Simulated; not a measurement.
# Li4Ge6Hf6, a composed functional: a self-consistent calculation at fixed positions

Program: an electronic-structure code (development build), plane waves with its own PAW datasets. The cell is a known structure type with other elements put in, at an estimated volume. It was generated, and needn't be a real material.

## Input

Lengths are in Å, energies in eV and positions fractional. Keys for the starting density, mixing and convergence are left out.

```yaml
crystal:
  lattice:
    - [3.865523, 0.0, 0.0]
    - [1.932761, -5.113836, 0.0]
    - [0.0, 0.0, -13.720116]
  atoms:
    - { symbol: Li, position: [0.711, 0.578, 0.92] }
    - { symbol: Li, position: [0.289, 0.422, 0.42] }
    - { symbol: Li, position: [0.289, 0.422, 0.08] }
    - { symbol: Li, position: [0.711, 0.578, 0.58] }
    - { symbol: Ge, position: [0.127, 0.746, 0.956] }
    - { symbol: Ge, position: [0.873, 0.254, 0.456] }
    - { symbol: Ge, position: [0.873, 0.254, 0.044] }
    - { symbol: Ge, position: [0.127, 0.746, 0.544] }
    - { symbol: Hf, position: [0.428, 0.144, 0.895] }
    - { symbol: Hf, position: [0.572, 0.856, 0.395] }
    - { symbol: Hf, position: [0.572, 0.856, 0.105] }
    - { symbol: Hf, position: [0.428, 0.144, 0.605] }
    - { symbol: Hf, position: [0.138, 0.724, 0.75] }
    - { symbol: Hf, position: [0.862, 0.276, 0.25] }
    - { symbol: Ge, position: [0.836, 0.328, 0.75] }
    - { symbol: Ge, position: [0.164, 0.672, 0.25] }
kpoints:
  mp_grid: { grid: [5, 4, 2], shift: [0.0, 0.0, 0.0] }
magnetization:
  spin_polarized: false
scf:
  occupations: { method: fermi_dirac }
  lower_state_search: "off"
hamiltonian:
  pseudopotentials: { kind: paw }
  xc: { exchange: r2scan, correlation: pbe }
basis:
  ecutwfc: 500
```

## Result

- Free energy: -121027.2749 eV per cell, -7564.2047 eV per atom (its zero depends on the PAW datasets)
- Energy extrapolated to zero smearing: -121027.1489 eV per cell
- Valence electrons: 252
- k-points at the start of the run: 22
- Spin: not polarised

Electrons near each atom are the smooth valence density's integral over a sphere (radii in Å: Li 1.40, Ge 1.40, Hf 1.40). The spheres may overlap, only waves up to 11 Å⁻¹ are summed, and the values aren't ionic charges.

| Atom | Electrons |
|---|---|
| Li 1 | 3.73 |
| Li 2 | 3.73 |
| Li 3 | 3.73 |
| Li 4 | 3.73 |
| Ge 5 | 13.29 |
| Ge 6 | 13.29 |
| Ge 7 | 13.29 |
| Ge 8 | 13.29 |
| Hf 9 | 23.76 |
| Hf 10 | 23.76 |
| Hf 11 | 23.76 |
| Hf 12 | 23.76 |
| Hf 13 | 23.75 |
| Hf 14 | 23.75 |
| Ge 15 | 13.14 |
| Ge 16 | 13.14 |

Long-wave Fourier components of the smooth valence density, as its integral over the cell times exp(-iG·r), in electrons:

| h k l | d, Å | Re | Im |
|---|---|---|---|
| 0 0 2 | 6.860 | -0.05 | 0.00 |
| 0 1 0 | 5.114 | 26.2 | 0.00 |
| 0 1 1 | 4.792 | 4.77 | 0.00 |
| 0 1 -1 | 4.792 | -4.77 | 0.00 |
| 0 1 2 | 4.100 | 24.6 | 0.00 |
| 0 1 -2 | 4.100 | 24.6 | 0.00 |
| 1 1 0 | 3.616 | -5.76 | 0.00 |
| 1 0 0 | 3.616 | -5.77 | 0.00 |
| 1 1 1 | 3.497 | -35.5 | 0.00 |
| 1 1 -1 | 3.497 | 35.5 | 0.00 |
| 1 0 1 | 3.497 | 35.5 | 0.00 |
| 1 0 -1 | 3.497 | -35.5 | 0.00 |
| 0 0 4 | 3.430 | 8.03 | 0.00 |
| 0 1 3 | 3.409 | 37.9 | 0.00 |

This state isn't known to be the ground state.
